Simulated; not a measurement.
# BaILi2Ge2, r2SCAN: a self-consistent calculation at fixed positions

Program: an electronic-structure code (development build), plane waves with its own PAW datasets. The cell is a crystal's, with a point defect. It was generated, and needn't be a real material.

## Input

Lengths are in Å, energies in eV and positions fractional. Keys for the starting density, mixing and convergence are left out.

```yaml
crystal:
  lattice:
    - [2.573202, 4.452915, -0.000967]
    - [-2.572341, 4.452418, -0.000417]
    - [-2.573671, 1.482455, 9.755674]
  atoms:
    - { symbol: Ba, position: [0.984875, 0.993504, 0.001793] }
    - { symbol: I, position: [0.134839, 0.766285, 0.419418] }
    - { symbol: Li, position: [0.412227, 0.180813, 0.303562] }
    - { symbol: Li, position: [0.608732, 0.833274, 0.724809] }
    - { symbol: Ge, position: [0.75241, 0.493248, 0.245579] }
    - { symbol: Ge, position: [0.187892, 0.526318, 0.734602] }
kpoints:
  mp_grid: { grid: [4, 4, 2], shift: [0.0, 0.0, 0.5] }
magnetization:
  spin_polarized: false
scf:
  occupations: { method: fermi_dirac }
  lower_state_search: "off"
hamiltonian:
  pseudopotentials: { kind: paw }
  xc: r2scan
basis:
  ecutwfc: 500
```

## Result

- Free energy: -22508.2394 eV per cell, -3751.3732 eV per atom (its zero depends on the PAW datasets)
- Energy extrapolated to zero smearing: -22508.1384 eV per cell
- Valence electrons: 61
- k-points at the start of the run: 16
- Spin: not polarised

Electrons near each atom are the smooth valence density's integral over a sphere (radii in Å: Ba 1.40, I 1.40, Li 1.40, Ge 1.40). The spheres may overlap, only waves up to 11 Å⁻¹ are summed, and the values aren't ionic charges.

| Atom | Electrons |
|---|---|
| Ba 1 | 7.28 |
| I 2 | 15.01 |
| Li 3 | 2.39 |
| Li 4 | 2.44 |
| Ge 5 | 12.53 |
| Ge 6 | 12.54 |

Long-wave Fourier components of the smooth valence density, as its integral over the cell times exp(-iG·r), in electrons:

| h k l | d, Å | Re | Im |
|---|---|---|---|
| 0 0 1 | 9.756 | -7.57 | -7.78 |
| 0 0 2 | 4.878 | -14.4 | 9.09 |
| 1 0 0 | 4.405 | 15.3 | -8.08 |
| 0 1 1 | 4.404 | 4.94 | -11.2 |
| 1 1 0 | 4.402 | 10.1 | 8.50 |
| 1 0 -1 | 4.263 | -16.3 | 10.3 |
| 0 1 0 | 4.262 | -14.0 | 14.2 |
| 1 1 1 | 4.260 | -19.5 | -15.6 |
| 0 1 2 | 3.805 | 16.9 | 8.88 |
| 1 0 1 | 3.805 | 12.3 | 9.87 |
| 1 1 -1 | 3.804 | 13.5 | 0.77 |
| 1 0 -2 | 3.546 | 0.01 | -10.4 |
| 0 1 -1 | 3.545 | 3.61 | -9.49 |
| 1 1 2 | 3.543 | 9.20 | 12.1 |

This state isn't known to be the ground state.
